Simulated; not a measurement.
# Ta8O4, PBE: a self-consistent calculation at fixed positions

Program: an electronic-structure code (development build), plane waves with its own PAW datasets. The cell matches entry 1541814 of the Crystallography Open Database, at 1.019 times its volume per atom.

## Input

Lengths are in Å, energies in eV and positions fractional. Keys for the starting density, mixing and convergence are left out.

```yaml
crystal:
  lattice:
    - [-3.36086217, 3.36086217, 3.36086217]
    - [3.36086217, -3.36086217, 3.36086217]
    - [3.36086217, 3.36086217, -3.36086217]
  atoms:
    - { symbol: Ta, position: [0.0, 0.5, 0.5] }
    - { symbol: Ta, position: [0.5, 0.0, 0.5] }
    - { symbol: Ta, position: [0.5, 0.5, 0.0] }
    - { symbol: O, position: [0.25, 0.25, 0.25] }
    - { symbol: O, position: [0.75, 0.0, 0.0] }
    - { symbol: O, position: [0.0, 0.0, 0.75] }
    - { symbol: O, position: [0.0, 0.75, 0.0] }
    - { symbol: Ta, position: [0.0, 0.0, 0.0] }
    - { symbol: Ta, position: [0.5, 0.5, 0.5] }
    - { symbol: Ta, position: [0.5, 0.0, 0.0] }
    - { symbol: Ta, position: [0.0, 0.0, 0.5] }
    - { symbol: Ta, position: [0.0, 0.5, 0.0] }
kpoints:
  mp_grid: { grid: [4, 4, 4], shift: [0.5, 0.5, 0.5] }
magnetization:
  spin_polarized: false
scf:
  occupations: { method: fermi_dirac }
hamiltonian:
  pseudopotentials: { kind: paw }
  xc: pbe
basis:
  ecutwfc: 420
```

## Result

- Free energy: -81665.5483 eV per cell, -6805.4624 eV per atom (its zero depends on the PAW datasets)
- Energy extrapolated to zero smearing: -81665.3544 eV per cell
- Valence electrons: 128
- k-points at the start of the run: 6
- Spin: not polarised

Electrons near each atom are the smooth valence density's integral over a sphere (radii in Å: Ta 1.40, O 0.95). The spheres may overlap, only waves up to 11 Å⁻¹ are summed, and the values aren't ionic charges.

| Atom | Electrons |
|---|---|
| Ta 1 | 11.40 |
| Ta 2 | 11.40 |
| Ta 3 | 11.40 |
| O 4 | 7.20 |
| O 5 | 7.20 |
| O 6 | 7.20 |
| O 7 | 7.20 |
| Ta 8 | 19.49 |
| Ta 9 | 13.42 |
| Ta 10 | 13.42 |
| Ta 11 | 13.42 |
| Ta 12 | 13.42 |

Long-wave Fourier components of the smooth valence density, as its integral over the cell times exp(-iG·r), in electrons:

| h k l | d, Å | Re | Im |
|---|---|---|---|
| 1 0 -1 | 4.753 | 10.2 | 0.00 |
| 1 -1 0 | 4.753 | 10.2 | 0.00 |
| 0 0 1 | 4.753 | 10.2 | 0.00 |
| 0 1 0 | 4.753 | 10.2 | 0.00 |
| 0 1 -1 | 4.753 | 10.2 | 0.00 |
| 1 0 0 | 4.753 | 10.2 | 0.00 |
| 0 2 -1 | 2.744 | 0.48 | -8.35 |
| 1 0 -2 | 2.744 | 0.48 | 8.35 |
| 1 1 -2 | 2.744 | 0.48 | 8.35 |
| 1 -2 0 | 2.744 | 0.48 | 8.35 |
| 1 -2 1 | 2.744 | 0.48 | 8.35 |
| 2 0 -1 | 2.744 | 0.48 | -8.35 |
| 2 -1 0 | 2.744 | 0.48 | -8.35 |
| 2 -1 -1 | 2.744 | 0.48 | -8.35 |

This state isn't known to be the ground state.
